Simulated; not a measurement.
# Pd2SmP2, PBE: a self-consistent calculation at fixed positions

Program: an electronic-structure code (development build), plane waves with its own PAW datasets. The cell is a known structure type with other elements put in, then strained and with its atoms displaced. It was generated, and needn't be a real material.

## Input

Lengths are in Å, energies in eV and positions fractional. Keys for the starting density, mixing and convergence are left out.

```yaml
crystal:
  lattice:
    - [-0.005288, 4.115109, 0.034908]
    - [3.973053, -0.005288, -0.090186]
    - [2.092075, 2.013032, -4.652665]
  atoms:
    - { symbol: Pd, position: [0.722356, 0.303585, 0.515531] }
    - { symbol: Pd, position: [0.20783, 0.734501, 0.514065] }
    - { symbol: Sm, position: [0.090563, 0.983528, 0.006778] }
    - { symbol: P, position: [0.399063, 0.332148, 0.278787] }
    - { symbol: P, position: [0.619699, 0.61325, 0.725009] }
kpoints:
  mp_grid: { grid: [5, 5, 4], shift: [0.5, 0.5, 0.5] }
magnetization:
  spin_polarized: false
scf:
  occupations: { method: fermi_dirac }
  lower_state_search: "off"
hamiltonian:
  pseudopotentials: { kind: paw }
  xc: pbe
basis:
  ecutwfc: 420
```

## Result

- Free energy: -23698.3085 eV per cell, -4739.6617 eV per atom (its zero depends on the PAW datasets)
- Energy extrapolated to zero smearing: -23697.9372 eV per cell
- Valence electrons: 62
- k-points at the start of the run: 50
- Spin: not polarised

Electrons near each atom are the smooth valence density's integral over a sphere (radii in Å: Pd 1.40, Sm 1.40, P 1.39). The spheres may overlap, only waves up to 11 Å⁻¹ are summed, and the values aren't ionic charges.

| Atom | Electrons |
|---|---|
| Pd 1 | 18.30 |
| Pd 2 | 18.11 |
| Sm 3 | 13.91 |
| P 4 | 5.37 |
| P 5 | 5.97 |

Long-wave Fourier components of the smooth valence density, as its integral over the cell times exp(-iG·r), in electrons:

| h k l | d, Å | Re | Im |
|---|---|---|---|
| 0 0 1 | 4.621 | -18.6 | 2.26 |
| 1 0 0 | 3.784 | 6.01 | -5.27 |
| 1 0 1 | 3.735 | 4.60 | -6.04 |
| 0 1 1 | 3.710 | 12.8 | -1.16 |
| 0 1 0 | 3.588 | 1.37 | 1.21 |
| 1 -1 0 | 2.860 | -11.3 | -13.3 |
| 1 1 1 | 2.854 | -11.3 | -3.82 |
| 0 1 2 | 2.490 | 4.60 | 1.73 |
| 1 0 -1 | 2.487 | 6.92 | -3.83 |
| 1 -1 -1 | 2.483 | 23.1 | 4.01 |
| 1 1 2 | 2.451 | 23.7 | -5.31 |
| 1 0 2 | 2.446 | 8.40 | -4.27 |
| 1 1 0 | 2.406 | 24.1 | -1.20 |
| 1 -1 1 | 2.384 | 22.2 | 0.42 |

This state isn't known to be the ground state.
